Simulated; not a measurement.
# Si2Ti2Sm, r2SCANh: a self-consistent calculation at fixed positions

Program: an electronic-structure code (development build), plane waves with its own PAW datasets. The cell is a known structure type with other elements put in, at an estimated volume. It was generated, and needn't be a real material.

## Input

Lengths are in Å, energies in eV and positions fractional. Keys for the starting density, mixing and convergence are left out.

```yaml
crystal:
  lattice:
    - [0.0, 4.10744522, 0.0]
    - [4.10744522, 0.0, 0.0]
    - [2.05372211, 2.05372211, -4.8760006]
  atoms:
    - { symbol: Si, position: [0.371, 0.371, 0.258] }
    - { symbol: Si, position: [0.629, 0.629, 0.742] }
    - { symbol: Ti, position: [0.75, 0.25, 0.5], spin: 1.0 }
    - { symbol: Ti, position: [0.25, 0.75, 0.5], spin: 1.0 }
    - { symbol: Sm, position: [0.0, 0.0, 0.0], spin: 5.0 }
kpoints:
  mp_grid: { grid: [3, 3, 2], shift: [0, 0, 0] }
magnetization:
  spin_polarized: true
scf:
  occupations: { method: fermi_dirac }
hamiltonian:
  pseudopotentials: { kind: paw }
  xc: r2scanh
basis:
  ecutwfc: 500
```

## Result

The hybrid ran on the mesh above. Its free energy and density were then corrected to a 5×5×4 mesh, by adding the change that an r2SCAN run showed between the two meshes.

- Free energy: -14543.9146 eV per cell, -2908.7829 eV per atom (its zero depends on the PAW datasets)
- Valence electrons: 48
- Spin: collinear
- Total spin moment of the cell: about 6.0 μB

Electrons near each atom are the smooth valence density's integral over a sphere (radii in Å: Si 1.40, Ti 1.40, Sm 1.40). The spheres may overlap, only waves up to 11 Å⁻¹ are summed, and the values aren't ionic charges. The spin moments are the program's own, from other spheres that don't overlap.

| Atom | Electrons | Spin moment, μB |
|---|---|---|
| Si 1 | 4.00 | -0.04 |
| Si 2 | 4.00 | -0.04 |
| Ti 3 | 11.43 | 0.13 |
| Ti 4 | 11.43 | 0.13 |
| Sm 5 | 13.74 | 5.36 |

Long-wave Fourier components of the smooth valence density, as its integral over the cell times exp(-iG·r), in electrons:

| h k l | d, Å | Re | Im |
|---|---|---|---|
| 0 0 1 | 4.876 | -7.60 | 0.00 |
| 0 1 0 | 3.785 | 7.94 | 0.00 |
| 0 1 1 | 3.785 | 7.95 | 0.00 |
| 1 0 0 | 3.785 | 7.94 | 0.00 |
| 1 0 1 | 3.785 | 7.94 | 0.00 |
| 1 1 1 | 2.904 | -3.71 | 0.00 |
| 1 -1 0 | 2.904 | -3.72 | 0.00 |
| 0 1 2 | 2.549 | 8.28 | 0.00 |
| 0 1 -1 | 2.549 | 8.29 | 0.00 |
| 1 0 2 | 2.549 | 8.28 | 0.00 |
| 1 0 -1 | 2.549 | 8.28 | 0.00 |
| 1 1 0 | 2.495 | 19.2 | 0.00 |
| 1 1 2 | 2.495 | 19.2 | 0.00 |
| 1 -1 1 | 2.495 | 19.2 | 0.00 |

This state isn't known to be the ground state. A hybrid can settle in a wrong state on a partly filled d or f shell, so these values are doubtful.
